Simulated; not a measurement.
# Ca4Sn12Si6H6, a composed functional: a self-consistent calculation at fixed positions

Program: an electronic-structure code (development build), plane waves with its own PAW datasets. The cell is a stack of two films. It was generated, and needn't be a real material.

## Input

Lengths are in Å, energies in eV and positions fractional. Keys for the starting density, mixing and convergence are left out.

```yaml
crystal:
  lattice:
    - [6.668223, 0.032946, 0.075143]
    - [3.355935, 5.731258, 0.042022]
    - [0.187933, 0.013064, 16.471892]
  atoms:
    - { symbol: Ca, position: [0.659878, 0.402708, 0.070975] }
    - { symbol: Ca, position: [0.005251, 0.745819, 0.24692] }
    - { symbol: Ca, position: [0.314784, 0.07541, 0.417437] }
    - { symbol: Ca, position: [0.669163, 0.36865, 0.579052] }
    - { symbol: Sn, position: [0.679712, 0.906096, 0.076236] }
    - { symbol: Sn, position: [0.991159, 0.253058, 0.254539] }
    - { symbol: Sn, position: [0.305851, 0.555021, 0.414519] }
    - { symbol: Sn, position: [0.64896, 0.892945, 0.577845] }
    - { symbol: Sn, position: [0.193762, 0.402745, 0.081246] }
    - { symbol: Sn, position: [0.512316, 0.70334, 0.249964] }
    - { symbol: Sn, position: [0.811328, 0.076642, 0.408399] }
    - { symbol: Sn, position: [0.188925, 0.379994, 0.586439] }
    - { symbol: Sn, position: [0.160017, 0.88725, 0.076691] }
    - { symbol: Sn, position: [0.479135, 0.242099, 0.241924] }
    - { symbol: Sn, position: [0.847183, 0.541196, 0.4142] }
    - { symbol: Sn, position: [0.162581, 0.887096, 0.582475] }
    - { symbol: Si, position: [0.366858, 0.062903, 0.72155] }
    - { symbol: Si, position: [0.946246, 0.59114, 0.830918] }
    - { symbol: Si, position: [0.484422, 0.168139, 0.926526] }
    - { symbol: Si, position: [0.98087, 0.325267, 0.743998] }
    - { symbol: Si, position: [0.553555, 0.871009, 0.845426] }
    - { symbol: Si, position: [0.082574, 0.436305, 0.954305] }
    - { symbol: H, position: [0.510746, 0.185028, 0.695944] }
    - { symbol: H, position: [0.083034, 0.710089, 0.801503] }
    - { symbol: H, position: [0.604256, 0.271349, 0.907249] }
    - { symbol: H, position: [0.86833, 0.176247, 0.768537] }
    - { symbol: H, position: [0.424235, 0.768801, 0.871806] }
    - { symbol: H, position: [0.991117, 0.295607, 0.971504] }
kpoints:
  mp_grid: { grid: [3, 3, 2], shift: [0.5, 0.0, 0.5] }
magnetization:
  spin_polarized: false
scf:
  occupations: { method: fermi_dirac }
  lower_state_search: "off"
hamiltonian:
  pseudopotentials: { kind: paw }
  xc: { exchange: b88, correlation: pbe }
basis:
  ecutwfc: 420
```

## Result

- Free energy: -83743.2683 eV per cell, -2990.8310 eV per atom (its zero depends on the PAW datasets)
- Energy extrapolated to zero smearing: -83743.1121 eV per cell
- Valence electrons: 238
- k-points at the start of the run: 9
- Spin: not polarised

Electrons near each atom are the smooth valence density's integral over a sphere (radii in Å: Ca 1.40, Sn 1.40, Si 1.40, H 0.66). The spheres may overlap, only waves up to 11 Å⁻¹ are summed, and the values aren't ionic charges.

| Atom | Electrons |
|---|---|
| Ca 1 | 8.44 |
| Ca 2 | 8.50 |
| Ca 3 | 8.51 |
| Ca 4 | 8.45 |
| Sn 5 | 12.19 |
| Sn 6 | 12.21 |
| Sn 7 | 12.22 |
| Sn 8 | 12.21 |
| Sn 9 | 12.52 |
| Sn 10 | 12.19 |
| Sn 11 | 12.21 |
| Sn 12 | 12.21 |
| Sn 13 | 12.17 |
| Sn 14 | 12.21 |
| Sn 15 | 12.23 |
| Sn 16 | 12.16 |
| Si 17 | 3.54 |
| Si 18 | 3.81 |
| Si 19 | 3.79 |
| Si 20 | 3.63 |
| Si 21 | 3.84 |
| Si 22 | 4.12 |
| H 23 | 0.68 |
| H 24 | 0.68 |
| H 25 | 0.82 |
| H 26 | 0.66 |
| H 27 | 0.76 |
| H 28 | 0.80 |

Long-wave Fourier components of the smooth valence density, as its integral over the cell times exp(-iG·r), in electrons:

| h k l | d, Å | Re | Im |
|---|---|---|---|
| 0 0 1 | 16.469 | -29.3 | -54.5 |
| 0 0 2 | 8.234 | 20.3 | -26.9 |
| 1 1 0 | 5.781 | -13.7 | 7.52 |
| 1 0 0 | 5.737 | 1.53 | -7.32 |
| 0 1 0 | 5.715 | -1.51 | -7.64 |
| 0 0 3 | 5.490 | 3.49 | 0.49 |
| 1 1 1 | 5.489 | -1.79 | -7.94 |
| 1 0 1 | 5.449 | -0.21 | -0.14 |
| 1 1 -1 | 5.420 | -7.29 | 12.9 |
| 0 1 1 | 5.401 | -0.93 | 8.80 |
| 0 1 -1 | 5.396 | 2.32 | -5.55 |
| 1 0 -1 | 5.386 | -4.60 | -2.04 |
| 1 1 2 | 4.777 | 3.78 | 12.8 |
| 1 0 2 | 4.749 | -7.97 | 0.80 |

This state isn't known to be the ground state.
